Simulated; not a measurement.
# DyTaBa2O6, r2SCAN +U: a self-consistent calculation at fixed positions

Program: an electronic-structure code (development build), plane waves with its own PAW datasets. The cell is a known structure type with other elements put in, at an estimated volume. It was generated, and needn't be a real material.

## Input

Lengths are in Å, energies in eV and positions fractional. Keys for the starting density, mixing and convergence are left out.

```yaml
crystal:
  lattice:
    - [0.0, 4.28638667, 4.28638667]
    - [4.28638667, 0.0, 4.28638667]
    - [4.28638667, 4.28638667, 0.0]
  atoms:
    - { symbol: Dy, position: [0.0, 0.0, 0.0], spin: 5.0 }
    - { symbol: Ta, position: [0.5, 0.5, 0.5] }
    - { symbol: Ba, position: [0.25, 0.25, 0.25] }
    - { symbol: Ba, position: [0.75, 0.75, 0.75] }
    - { symbol: O, position: [0.732130248, 0.267869752, 0.267869752] }
    - { symbol: O, position: [0.267869752, 0.732130248, 0.732130248] }
    - { symbol: O, position: [0.267869752, 0.732130248, 0.267869752] }
    - { symbol: O, position: [0.732130248, 0.267869752, 0.732130248] }
    - { symbol: O, position: [0.267869752, 0.267869752, 0.732130248] }
    - { symbol: O, position: [0.732130248, 0.732130248, 0.267869752] }
kpoints:
  mp_grid: { grid: [4, 4, 4], shift: [0.0, 0.0, 0.0] }
magnetization:
  spin_polarized: true
scf:
  occupations: { method: gaussian, width: 0.0419 }
hamiltonian:
  pseudopotentials: { kind: paw }
  xc: r2scan
  hubbard:
    projectors: all-electron-ortho-atomic
    sites: [{ species: Dy, l: f, u_eff: 7.1 }]
basis:
  ecutwfc: 500
```

## Result

- Free energy: -35921.3493 eV per cell, -3592.1349 eV per atom (its zero depends on the PAW datasets)
- Energy extrapolated to zero smearing: -35921.3493 eV per cell
- Valence electrons: 89
- k-points at the start of the run: 36 (the crystal's symmetry wasn't imposed)
- Spin: collinear
- Total spin moment of the cell: about 5.0 μB

Electrons near each atom are the smooth valence density's integral over a sphere (radii in Å: Dy 1.40, Ta 1.40, Ba 1.40, O 0.95). The spheres may overlap, only waves up to 11 Å⁻¹ are summed, and the values aren't ionic charges. The spin moments are the program's own, from other spheres that don't overlap.

| Atom | Electrons | Spin moment, μB |
|---|---|---|
| Dy 1 | 17.83 | 4.95 |
| Ta 2 | 11.87 | 0.00 |
| Ba 3 | 7.33 | 0.00 |
| Ba 4 | 7.33 | 0.00 |
| O 5 | 5.75 | -0.01 |
| O 6 | 5.75 | -0.01 |
| O 7 | 5.75 | -0.01 |
| O 8 | 5.75 | -0.01 |
| O 9 | 5.75 | -0.01 |
| O 10 | 5.75 | -0.01 |

Eigenvalues of the Hubbard occupation matrices (spin up; spin down):

- Dy 1 4f: 1.00 1.00 1.00 1.00 1.00 1.00 1.00; 0.00 0.00 0.01 0.01 0.01 1.00 1.00

Long-wave Fourier components of the smooth valence density, as its integral over the cell times exp(-iG·r), in electrons:

| h k l | d, Å | Re | Im |
|---|---|---|---|
| 0 0 1 | 4.949 | 2.91 | 0.00 |
| 0 1 0 | 4.949 | 2.91 | 0.00 |
| 1 0 0 | 4.949 | 2.91 | 0.00 |
| 1 1 1 | 4.949 | 2.91 | 0.00 |
| 0 1 1 | 4.286 | 23.9 | 0.00 |
| 1 0 1 | 4.286 | 23.9 | 0.00 |
| 1 1 0 | 4.286 | 23.9 | 0.00 |
| 0 1 -1 | 3.031 | 17.3 | 0.00 |
| 1 0 -1 | 3.031 | 17.2 | 0.00 |
| 1 1 2 | 3.031 | 17.2 | 0.00 |
| 1 2 1 | 3.031 | 17.3 | 0.00 |
| 1 -1 0 | 3.031 | 17.3 | 0.00 |
| 2 1 1 | 3.031 | 17.2 | 0.00 |
| 0 1 2 | 2.585 | 6.71 | 0.00 |

This state isn't known to be the ground state. An open f shell has many self-consistent states, and a run often ends in a higher one.
